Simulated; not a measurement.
# Hg6Al2S6O2, PBE: a self-consistent calculation at fixed positions

Program: an electronic-structure code (development build), plane waves with its own PAW datasets. The cell is disordered. It was generated, and needn't be a real material.

## Input

Lengths are in Å, energies in eV and positions fractional. Keys for the starting density, mixing and convergence are left out.

```yaml
crystal:
  lattice:
    - [7.951498, 0.926145, 0.510371]
    - [-0.394513, 6.506384, 0.753755]
    - [0.12789, -0.427342, 7.550805]
  atoms:
    - { symbol: Hg, position: [0.136294, 0.864588, 0.533567] }
    - { symbol: Hg, position: [0.028996, 0.403911, 0.616137] }
    - { symbol: Hg, position: [0.831085, 0.082452, 0.33393] }
    - { symbol: Hg, position: [0.080641, 0.338602, 0.074763] }
    - { symbol: Hg, position: [0.735223, 0.117107, 0.750553] }
    - { symbol: Hg, position: [0.49947, 0.746614, 0.834716] }
    - { symbol: Al, position: [0.692691, 0.413475, 0.062264] }
    - { symbol: Al, position: [0.208283, 0.825793, 0.127359] }
    - { symbol: S, position: [0.465707, 0.626297, 0.358422] }
    - { symbol: S, position: [0.817777, 0.626289, 0.348326] }
    - { symbol: S, position: [0.427437, 0.150433, 0.002094] }
    - { symbol: S, position: [0.481692, 0.019319, 0.485036] }
    - { symbol: S, position: [0.397332, 0.374882, 0.667735] }
    - { symbol: S, position: [0.879604, 0.781819, 0.99339] }
    - { symbol: O, position: [0.196819, 0.099535, 0.80313] }
    - { symbol: O, position: [0.179892, 0.635673, 0.835919] }
kpoints:
  mp_grid: { grid: [3, 3, 3], shift: [0.0, 0.0, 0.0] }
magnetization:
  spin_polarized: false
scf:
  occupations: { method: cold, width: 0.0288 }
  lower_state_search: "off"
hamiltonian:
  pseudopotentials: { kind: paw }
  xc: pbe
basis:
  ecutwfc: 420
```

## Result

- Free energy: -90490.1186 eV per cell, -5655.6324 eV per atom (its zero depends on the PAW datasets)
- Energy extrapolated to zero smearing: -90490.1179 eV per cell
- Valence electrons: 174
- k-points at the start of the run: 14
- Spin: not polarised

Electrons near each atom are the smooth valence density's integral over a sphere (radii in Å: Hg 1.40, Al 1.40, S 1.32, O 0.95). The spheres may overlap, only waves up to 11 Å⁻¹ are summed, and the values aren't ionic charges.

| Atom | Electrons |
|---|---|
| Hg 1 | 18.37 |
| Hg 2 | 18.36 |
| Hg 3 | 18.41 |
| Hg 4 | 18.38 |
| Hg 5 | 18.43 |
| Hg 6 | 18.40 |
| Al 7 | 1.54 |
| Al 8 | 1.46 |
| S 9 | 4.91 |
| S 10 | 4.93 |
| S 11 | 4.96 |
| S 12 | 4.91 |
| S 13 | 4.80 |
| S 14 | 4.93 |
| O 15 | 5.29 |
| O 16 | 5.32 |

Long-wave Fourier components of the smooth valence density, as its integral over the cell times exp(-iG·r), in electrons:

| h k l | d, Å | Re | Im |
|---|---|---|---|
| 1 0 0 | 7.986 | 26.0 | -1.33 |
| 0 0 1 | 7.533 | -10.4 | 29.9 |
| 0 1 0 | 6.540 | 14.5 | -9.31 |
| 1 0 1 | 5.683 | -3.55 | -16.5 |
| 1 0 -1 | 5.297 | -24.4 | 10.8 |
| 1 1 0 | 5.211 | 4.29 | -4.95 |
| 0 1 1 | 5.074 | -17.9 | -5.34 |
| 1 -1 0 | 4.921 | -22.1 | 43.0 |
| 0 1 -1 | 4.813 | -6.84 | -4.46 |
| 1 1 1 | 4.474 | -20.7 | -9.95 |
| 1 -1 1 | 4.126 | 3.21 | -2.75 |
| 1 1 -1 | 4.118 | -25.3 | -6.99 |
| 1 -1 -1 | 4.114 | 16.7 | 30.9 |
| 2 0 0 | 3.993 | 11.6 | -15.7 |

This state isn't known to be the ground state.
